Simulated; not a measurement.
# NaTe, PBE: a self-consistent calculation at fixed positions

Program: an electronic-structure code (development build), plane waves with its own PAW datasets. The cell is a crystal's, with a point defect. It was generated, and needn't be a real material.

## Input

Lengths are in Å, energies in eV and positions fractional. Keys for the starting density, mixing and convergence are left out.

```yaml
crystal:
  lattice:
    - [0.007724, 3.159554, 3.169305]
    - [3.158296, 0.005731, 3.171299]
    - [3.155136, 3.158386, 0.008891]
  atoms:
    - { symbol: Na, position: [0.01207, 0.003514, 0.002191] }
    - { symbol: Te, position: [0.528347, 0.484363, 0.481781] }
kpoints:
  mp_grid: { grid: [5, 5, 5], shift: [0.0, 0.0, 0.0] }
magnetization:
  spin_polarized: false
scf:
  occupations: { method: fermi_dirac }
  lower_state_search: "off"
hamiltonian:
  pseudopotentials: { kind: paw }
  xc: pbe
basis:
  ecutwfc: 420
```

## Result

- Free energy: -8467.1435 eV per cell, -4233.5718 eV per atom (its zero depends on the PAW datasets)
- Energy extrapolated to zero smearing: -8467.1032 eV per cell
- Valence electrons: 25
- k-points at the start of the run: 63
- Spin: not polarised

Electrons near each atom are the smooth valence density's integral over a sphere (radii in Å: Na 1.40, Te 1.40). The spheres may overlap, only waves up to 11 Å⁻¹ are summed, and the values aren't ionic charges.

| Atom | Electrons |
|---|---|
| Na 1 | 8.27 |
| Te 2 | 14.01 |

Long-wave Fourier components of the smooth valence density, as its integral over the cell times exp(-iG·r), in electrons:

| h k l | d, Å | Re | Im |
|---|---|---|---|
| 1 1 1 | 3.655 | -3.83 | -1.18 |
| 0 1 0 | 3.647 | -3.73 | -1.23 |
| 1 0 0 | 3.643 | -3.63 | 1.40 |
| 0 0 1 | 3.642 | -3.71 | -1.35 |
| 1 1 0 | 3.166 | 16.5 | -1.44 |
| 1 0 1 | 3.156 | 16.5 | -1.23 |
| 0 1 1 | 3.153 | 16.3 | 1.81 |
| 1 2 1 | 2.238 | 12.5 | 0.14 |
| 2 1 1 | 2.238 | 12.5 | -2.06 |
| 0 1 -1 | 2.233 | 12.6 | -0.16 |
| 1 1 2 | 2.232 | 12.5 | 0.30 |
| 1 0 -1 | 2.230 | 12.3 | -2.34 |
| 1 -1 0 | 2.229 | 12.3 | -2.18 |
| 2 2 1 | 1.911 | -0.57 | -0.82 |

This state isn't known to be the ground state.
